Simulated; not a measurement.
# H, r2SCAN: a self-consistent calculation at fixed positions

Program: an electronic-structure code (development build), plane waves with its own PAW datasets. The system is an isolated atom, molecule or cluster in a periodic box.

## Input

Lengths are in Å, energies in eV and positions fractional. Keys for the starting density, mixing and convergence are left out.

```yaml
crystal:
  lattice:
    - [11.186833, 0.0, 0.0]
    - [0.0, 11.865908, 0.0]
    - [0.0, 0.0, 9.045833]
  atoms:
    - { symbol: H, position: [0.508553, 0.054164, 0.619378] }
kpoints:
  mp_grid: { grid: [1, 1, 1], shift: [0.0, 0.0, 0.0] }
magnetization:
  spin_polarized: false
scf:
  occupations: { method: fermi_dirac }
  lower_state_search: "off"
hamiltonian:
  pseudopotentials: { kind: paw }
  xc: r2scan
basis:
  ecutwfc: 500
```

## Result

- Free energy: -12.4613 eV per cell, -12.4613 eV per atom (its zero depends on the PAW datasets)
- Energy extrapolated to zero smearing: -12.3920 eV per cell
- Valence electrons: 1
- k-points at the start of the run: 1
- Spin: not polarised

Electrons near each atom are the smooth valence density's integral over a sphere (radii in Å: H 0.66). The spheres may overlap, only waves up to 11 Å⁻¹ are summed, and the values aren't ionic charges.

| Atom | Electrons |
|---|---|
| H 1 | 0.41 |

Long-wave Fourier components of the smooth valence density, as its integral over the cell times exp(-iG·r), in electrons:

| h k l | d, Å | Re | Im |
|---|---|---|---|
| 0 1 0 | 11.866 | 0.90 | -0.32 |
| 1 0 0 | 11.187 | -0.95 | 0.05 |
| 0 0 1 | 9.046 | -0.68 | 0.63 |
| 1 1 0 | 8.140 | -0.84 | 0.35 |
| 1 -1 0 | 8.140 | -0.87 | -0.26 |
| 0 1 1 | 7.194 | -0.41 | 0.78 |
| 0 1 -1 | 7.194 | -0.81 | -0.35 |
| 1 0 1 | 7.034 | 0.61 | -0.63 |
| 1 0 -1 | 7.034 | 0.67 | 0.56 |
| 1 1 1 | 6.051 | 0.35 | -0.77 |
| 1 1 -1 | 6.051 | 0.79 | 0.29 |
| 1 -1 1 | 6.051 | 0.75 | -0.38 |
| 1 -1 -1 | 6.051 | 0.43 | 0.72 |
| 0 2 0 | 5.933 | 0.65 | -0.53 |

This state isn't known to be the ground state.
